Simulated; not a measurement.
# Lu3SiAg2Mn3, a composed functional: a self-consistent calculation at fixed positions

Program: an electronic-structure code (development build), plane waves with its own PAW datasets. The cell is a known structure type with other elements put in, then strained and with its atoms displaced. It was generated, and needn't be a real material.

## Input

Lengths are in Å, energies in eV and positions fractional. Keys for the starting density, mixing and convergence are left out.

```yaml
crystal:
  lattice:
    - [3.443787, 6.134912, 0.15652]
    - [-3.452884, 6.140164, 0.05236]
    - [0.063566, 0.073596, 4.418766]
  atoms:
    - { symbol: Lu, position: [0.510153, 0.452688, 0.504671] }
    - { symbol: Lu, position: [0.446679, 0.013121, 0.49926] }
    - { symbol: Lu, position: [0.002671, 0.55988, 0.473538] }
    - { symbol: Si, position: [0.988107, 0.993435, 0.444017] }
    - { symbol: Ag, position: [0.308786, 0.34066, 0.987953] }
    - { symbol: Ag, position: [0.641755, 0.693708, 0.016006] }
    - { symbol: Mn, position: [0.244004, 0.754592, 0.985825] }
    - { symbol: Mn, position: [0.739239, 0.024303, 0.018462] }
    - { symbol: Mn, position: [0.991771, 0.231518, 0.012363] }
kpoints:
  mp_grid: { grid: [3, 3, 4], shift: [0.0, 0.5, 0.5] }
magnetization:
  spin_polarized: false
scf:
  occupations: { method: fermi_dirac }
  lower_state_search: "off"
hamiltonian:
  pseudopotentials: { kind: paw }
  xc: { exchange: rpbe, correlation: pbe }
basis:
  ecutwfc: 420
```

## Result

- Free energy: -71777.0318 eV per cell, -7975.2258 eV per atom (its zero depends on the PAW datasets)
- Energy extrapolated to zero smearing: -71776.7155 eV per cell
- Valence electrons: 162
- k-points at the start of the run: 18
- Spin: not polarised

Electrons near each atom are the smooth valence density's integral over a sphere (radii in Å: Lu 1.40, Si 1.40, Ag 1.40, Mn 1.40). The spheres may overlap, only waves up to 11 Å⁻¹ are summed, and the values aren't ionic charges.

| Atom | Electrons |
|---|---|
| Lu 1 | 22.82 |
| Lu 2 | 22.82 |
| Lu 3 | 22.80 |
| Si 4 | 3.14 |
| Ag 5 | 18.32 |
| Ag 6 | 18.20 |
| Mn 7 | 14.25 |
| Mn 8 | 14.24 |
| Mn 9 | 14.15 |

Long-wave Fourier components of the smooth valence density, as its integral over the cell times exp(-iG·r), in electrons:

| h k l | d, Å | Re | Im |
|---|---|---|---|
| 1 1 0 | 6.135 | -19.4 | 7.92 |
| 0 1 0 | 6.016 | -16.6 | -0.38 |
| 1 0 0 | 6.005 | -21.8 | -8.05 |
| 0 0 1 | 4.415 | 5.13 | -5.45 |
| 1 1 1 | 3.642 | 13.8 | -3.76 |
| 1 0 1 | 3.631 | 18.2 | -0.93 |
| 0 1 -1 | 3.575 | 14.0 | -0.33 |
| 0 1 1 | 3.544 | 16.8 | 0.07 |
| 1 1 -1 | 3.528 | 14.8 | -11.2 |
| 1 2 0 | 3.521 | 0.09 | -7.78 |
| 2 1 0 | 3.514 | 0.49 | -1.74 |
| 1 0 -1 | 3.488 | 9.12 | 7.88 |
| 1 -1 0 | 3.447 | -1.76 | 8.22 |
| 2 2 0 | 3.067 | 24.3 | 1.74 |

This state isn't known to be the ground state.
